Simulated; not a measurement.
# B12O2, r2SCAN: a self-consistent calculation at fixed positions

Program: an electronic-structure code (development build), plane waves with its own PAW datasets. The cell is a slab in vacuum. It was generated, and needn't be a real material.

## Input

Lengths are in Å, energies in eV and positions fractional. Keys for the starting density, mixing and convergence are left out.

```yaml
crystal:
  lattice:
    - [5.250894, 0.0, 0.0]
    - [2.398486, -4.645206, 0.0]
    - [0.0, 0.0, 20.58155357]
  atoms:
    - { symbol: B, position: [0.620435, 0.285133, 0.58700883] }
    - { symbol: B, position: [0.072744, 0.063236, 0.44440213] }
    - { symbol: B, position: [0.280595, 0.614556, 0.58475213] }
    - { symbol: B, position: [0.941465, 0.271865, 0.58518783] }
    - { symbol: B, position: [0.291776, 0.930876, 0.58460081] }
    - { symbol: B, position: [0.177504, 0.155254, 0.5157346] }
    - { symbol: O, position: [0.784525, 0.790858, 0.50523859] }
    - { symbol: O, position: [0.466138, 0.447521, 0.45141546] }
    - { symbol: B, position: [0.543921, 0.989188, 0.54046742] }
    - { symbol: B, position: [0.864327, 0.855463, 0.44099254] }
    - { symbol: B, position: [0.019474, 0.542371, 0.54058904] }
    - { symbol: B, position: [0.69818, 0.245651, 0.41299118] }
    - { symbol: B, position: [0.233438, 0.71675, 0.41662233] }
    - { symbol: B, position: [0.396187, 0.380356, 0.51499341] }
kpoints:
  mp_grid: { grid: [4, 4, 1], shift: [0.0, 0.0, 0.0] }
magnetization:
  spin_polarized: false
scf:
  occupations: { method: fermi_dirac }
  lower_state_search: "off"
hamiltonian:
  pseudopotentials: { kind: paw }
  xc: r2scan
efield:
  axis: 3
  dipole_correction: true
  amplitude: -0.292
basis:
  ecutwfc: 500
```

## Result

- Free energy: -3005.4218 eV per cell, -214.6730 eV per atom (its zero depends on the PAW datasets)
- Energy extrapolated to zero smearing: -3005.3470 eV per cell
- Valence electrons: 48
- k-points at the start of the run: 10
- Spin: not polarised

Electrons near each atom are the smooth valence density's integral over a sphere (radii in Å: B 1.15, O 0.95). The spheres may overlap, only waves up to 11 Å⁻¹ are summed, and the values aren't ionic charges.

| Atom | Electrons |
|---|---|
| B 1 | 2.97 |
| B 2 | 3.06 |
| B 3 | 3.07 |
| B 4 | 2.98 |
| B 5 | 3.11 |
| B 6 | 3.40 |
| O 7 | 6.08 |
| O 8 | 6.03 |
| B 9 | 3.81 |
| B 10 | 3.37 |
| B 11 | 3.49 |
| B 12 | 3.22 |
| B 13 | 3.06 |
| B 14 | 3.80 |

Long-wave Fourier components of the smooth valence density, as its integral over the cell times exp(-iG·r), in electrons:

| h k l | d, Å | Re | Im |
|---|---|---|---|
| 0 0 1 | 20.582 | -43.9 | 1.49 |
| 0 0 2 | 10.291 | 33.0 | -2.24 |
| 0 0 3 | 6.861 | -19.3 | 1.92 |
| 0 0 4 | 5.145 | 6.83 | -0.78 |
| 1 0 0 | 4.666 | -2.07 | -0.37 |
| 0 1 0 | 4.645 | -1.21 | -0.21 |
| 1 0 1 | 4.550 | 2.85 | 0.24 |
| 1 0 -1 | 4.550 | 1.02 | -0.05 |
| 0 1 1 | 4.531 | 1.82 | 0.08 |
| 0 1 -1 | 4.531 | 0.42 | -0.28 |
| 1 1 0 | 4.475 | 4.12 | 6.34 |
| 1 1 1 | 4.372 | -0.89 | -8.59 |
| 1 1 -1 | 4.372 | -4.81 | -3.66 |
| 1 0 2 | 4.249 | -3.02 | 0.19 |

This state isn't known to be the ground state.
